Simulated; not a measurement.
# Zn2Br4, a composed functional: a self-consistent calculation at fixed positions

Program: an electronic-structure code (development build), plane waves with its own PAW datasets. The cell is strained, with displaced atoms. It was generated, and needn't be a real material.

## Input

Lengths are in Å, energies in eV and positions fractional. Keys for the starting density, mixing and convergence are left out.

```yaml
crystal:
  lattice:
    - [5.773083, 3.391103, -0.035958]
    - [-1.951931, 3.438856, 0.075807]
    - [-0.075218, -2.19658, 5.96389]
  atoms:
    - { symbol: Zn, position: [0.993345, 0.018952, 0.023315] }
    - { symbol: Zn, position: [0.472975, 0.564397, 0.003883] }
    - { symbol: Br, position: [0.133102, 0.390739, 0.767099] }
    - { symbol: Br, position: [0.611334, 0.854592, 0.774571] }
    - { symbol: Br, position: [0.403647, 0.145011, 0.269374] }
    - { symbol: Br, position: [0.868098, 0.662044, 0.2405] }
kpoints:
  mp_grid: { grid: [3, 5, 3], shift: [0.5, 0.0, 0.5] }
magnetization:
  spin_polarized: false
scf:
  occupations: { method: fermi_dirac, width: 0.0184 }
  lower_state_search: "off"
hamiltonian:
  pseudopotentials: { kind: paw }
  xc: { exchange: r2scan, correlation: pbesol }
basis:
  ecutwfc: 500
```

## Result

- Free energy: -17863.2163 eV per cell, -2977.2027 eV per atom (its zero depends on the PAW datasets)
- Energy extrapolated to zero smearing: -17863.2163 eV per cell
- Valence electrons: 52
- k-points at the start of the run: 23
- Spin: not polarised

Electrons near each atom are the smooth valence density's integral over a sphere (radii in Å: Zn 1.40, Br 1.40). The spheres may overlap, only waves up to 11 Å⁻¹ are summed, and the values aren't ionic charges.

| Atom | Electrons |
|---|---|
| Zn 1 | 10.83 |
| Zn 2 | 11.06 |
| Br 3 | 6.12 |
| Br 4 | 6.16 |
| Br 5 | 6.11 |
| Br 6 | 6.14 |

Long-wave Fourier components of the smooth valence density, as its integral over the cell times exp(-iG·r), in electrons:

| h k l | d, Å | Re | Im |
|---|---|---|---|
| 1 0 0 | 6.568 | -1.32 | -0.97 |
| 0 0 1 | 5.992 | 22.2 | -1.85 |
| 1 0 -1 | 4.928 | -0.88 | 0.38 |
| 1 0 1 | 4.053 | 1.56 | -1.59 |
| 0 1 0 | 3.797 | 0.38 | 3.50 |
| 0 1 -1 | 3.709 | 0.62 | 5.48 |
| 1 1 -1 | 3.348 | 14.7 | -1.30 |
| 1 -1 0 | 3.346 | 16.8 | 6.32 |
| 2 0 0 | 3.284 | 18.0 | 3.48 |
| 1 1 0 | 3.232 | 4.24 | -1.30 |
| 2 0 -1 | 3.148 | 4.07 | 4.69 |
| 1 -1 1 | 3.124 | 3.74 | 4.96 |
| 0 0 2 | 2.996 | 5.35 | -1.00 |
| 1 0 -2 | 2.950 | -0.24 | 1.78 |

This state isn't known to be the ground state.
